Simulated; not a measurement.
# Sr2Pt3Er, a composed functional +U: a self-consistent calculation at fixed positions

Program: an electronic-structure code (development build), plane waves with its own PAW datasets. The cell is a known structure type with other elements put in, at an estimated volume. It was generated, and needn't be a real material.

## Input

Lengths are in Å, energies in eV and positions fractional. Keys for the starting density, mixing and convergence are left out.

```yaml
crystal:
  lattice:
    - [3.255864, 5.639321, 0.0]
    - [-3.255864, 5.639321, 0.0]
    - [0.0, 0.0, 3.59354]
  atoms:
    - { symbol: Sr, position: [0.3333, 0.3334, 0.0] }
    - { symbol: Sr, position: [0.6666, 0.6667, 0.0] }
    - { symbol: Pt, position: [0.5, 0.5, 0.5] }
    - { symbol: Pt, position: [0.5, 0.0, 0.5] }
    - { symbol: Pt, position: [0.0, 0.5, 0.5] }
    - { symbol: Er, position: [0.0, 0.0, 0.0] }
kpoints:
  mp_grid: { grid: [3, 3, 5], shift: [0.0, 0.0, 0.0] }
magnetization:
  spin_polarized: false
scf:
  occupations: { method: fermi_dirac }
hamiltonian:
  pseudopotentials: { kind: paw }
  xc:
    exchange: { pbe: { weight: 1.0, kappa: 0.993, mu: 0.1563 } }
    correlation: lda
  hubbard:
    projectors: all-electron-ortho-atomic
    sites: [{ species: Pt, l: d, u_eff: 7.53 }]
basis:
  ecutwfc: 420
```

## Result

- Free energy: -56727.8122 eV per cell, -9454.6354 eV per atom (its zero depends on the PAW datasets)
- Energy extrapolated to zero smearing: -56727.5023 eV per cell
- Valence electrons: 96
- k-points at the start of the run: 12
- Spin: not polarised

Electrons near each atom are the smooth valence density's integral over a sphere (radii in Å: Sr 1.40, Pt 1.40, Er 1.40). The spheres may overlap, only waves up to 11 Å⁻¹ are summed, and the values aren't ionic charges.

| Atom | Electrons |
|---|---|
| Sr 1 | 8.73 |
| Sr 2 | 8.73 |
| Pt 3 | 17.35 |
| Pt 4 | 17.34 |
| Pt 5 | 17.34 |
| Er 6 | 19.87 |

Eigenvalues of the Hubbard occupation matrices (for one spin):

- Pt 3 5d: 0.96 0.97 0.97 0.97 0.98
- Pt 4 5d: 0.96 0.97 0.97 0.97 0.98
- Pt 5 5d: 0.96 0.97 0.97 0.97 0.98

Long-wave Fourier components of the smooth valence density, as its integral over the cell times exp(-iG·r), in electrons:

| h k l | d, Å | Re | Im |
|---|---|---|---|
| 0 1 0 | 5.639 | -4.41 | 0.00 |
| 1 0 0 | 5.639 | -4.41 | 0.00 |
| 1 1 0 | 5.639 | -4.40 | 0.00 |
| 0 0 1 | 3.594 | -11.1 | 0.00 |
| 1 -1 0 | 3.256 | 13.8 | 0.01 |
| 1 2 0 | 3.256 | 13.8 | 0.00 |
| 2 1 0 | 3.256 | 13.8 | 0.00 |
| 0 1 1 | 3.030 | 21.1 | 0.00 |
| 0 1 -1 | 3.030 | 21.1 | 0.00 |
| 1 0 1 | 3.030 | 21.1 | 0.00 |
| 1 0 -1 | 3.030 | 21.1 | 0.00 |
| 1 1 1 | 3.030 | 21.1 | 0.00 |
| 1 1 -1 | 3.030 | 21.1 | 0.00 |
| 0 2 0 | 2.820 | 40.9 | 0.00 |

This state isn't known to be the ground state.
